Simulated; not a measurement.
# Cr3O8Ca2, a composed functional +U: a self-consistent calculation at fixed positions

Program: an electronic-structure code (development build), plane waves with its own PAW datasets. The cell is a known structure type with other elements put in, at an estimated volume. It was generated, and needn't be a real material.

## Input

Lengths are in Å, energies in eV and positions fractional. Keys for the starting density, mixing and convergence are left out.

```yaml
crystal:
  lattice:
    - [0.0, 5.86748594, 0.0]
    - [5.52251682, -2.93374297, 0.0]
    - [1.67306055, 0.0, -4.66497689]
  atoms:
    - { symbol: Cr, position: [0.25914, 0.0, 0.0] }
    - { symbol: Cr, position: [0.74086, 0.0, 0.0] }
    - { symbol: O, position: [0.60385, 0.2077, 0.03742] }
    - { symbol: O, position: [0.39615, 0.7923, 0.96258] }
    - { symbol: Ca, position: [0.72442, 0.44884, 0.33407] }
    - { symbol: Ca, position: [0.27558, 0.55116, 0.66593] }
    - { symbol: Cr, position: [0.0, 0.0, 0.5] }
    - { symbol: O, position: [0.32217, 0.20118, 0.60829] }
    - { symbol: O, position: [0.12099, 0.79882, 0.39171] }
    - { symbol: O, position: [0.67783, 0.79882, 0.39171] }
    - { symbol: O, position: [0.87901, 0.20118, 0.60829] }
    - { symbol: O, position: [0.09726, 0.19452, 0.09798] }
    - { symbol: O, position: [0.90274, 0.80548, 0.90202] }
kpoints:
  mp_grid: { grid: [4, 4, 4], shift: [0.0, 0.0, 0.5] }
magnetization:
  spin_polarized: false
scf:
  occupations: { method: fermi_dirac }
  lower_state_search: "off"
hamiltonian:
  pseudopotentials: { kind: paw }
  xc: { exchange: r2scan, correlation: pbesol }
  hubbard:
    projectors: all-electron-ortho-atomic
    sites: [{ species: Cr, l: d, u_eff: 4.55 }]
basis:
  ecutwfc: 500
```

## Result

- Free energy: -18365.4403 eV per cell, -1412.7262 eV per atom (its zero depends on the PAW datasets)
- Energy extrapolated to zero smearing: -18365.4396 eV per cell
- Valence electrons: 110
- k-points at the start of the run: 20
- Spin: not polarised

Electrons near each atom are the smooth valence density's integral over a sphere (radii in Å: Cr 1.40, O 0.95, Ca 1.40). The spheres may overlap, only waves up to 11 Å⁻¹ are summed, and the values aren't ionic charges.

| Atom | Electrons |
|---|---|
| Cr 1 | 14.58 |
| Cr 2 | 14.58 |
| O 3 | 5.78 |
| O 4 | 5.78 |
| Ca 5 | 8.60 |
| Ca 6 | 8.60 |
| Cr 7 | 14.67 |
| O 8 | 5.81 |
| O 9 | 5.81 |
| O 10 | 5.81 |
| O 11 | 5.81 |
| O 12 | 5.79 |
| O 13 | 5.79 |

Eigenvalues of the Hubbard occupation matrices (for one spin):

- Cr 1 3d: 0.18 0.23 0.30 0.42 0.97
- Cr 2 3d: 0.18 0.23 0.30 0.42 0.97
- Cr 7 3d: 0.16 0.19 0.35 0.40 0.98

Long-wave Fourier components of the smooth valence density, as its integral over the cell times exp(-iG·r), in electrons:

| h k l | d, Å | Re | Im |
|---|---|---|---|
| 0 1 0 | 5.198 | 33.8 | 0.00 |
| 1 0 0 | 5.110 | 11.2 | 0.00 |
| 1 -1 0 | 5.110 | 11.2 | 0.00 |
| 0 0 1 | 4.665 | 6.42 | 0.00 |
| 0 1 1 | 4.260 | 19.2 | 0.00 |
| 1 0 1 | 3.771 | -3.00 | 0.00 |
| 1 -1 -1 | 3.771 | -3.00 | 0.00 |
| 1 0 -1 | 3.192 | -22.3 | 0.00 |
| 1 -1 1 | 3.192 | -22.3 | 0.00 |
| 0 1 -1 | 3.004 | 14.3 | 0.00 |
| 1 1 0 | 2.984 | 13.3 | 0.00 |
| 1 -2 0 | 2.984 | 13.3 | 0.00 |
| 2 -1 0 | 2.934 | 3.54 | 0.00 |
| 1 1 1 | 2.930 | -19.9 | 0.00 |

A later search on this cell and these settings reached a state 24 meV per atom lower, so the state above isn't the ground state.
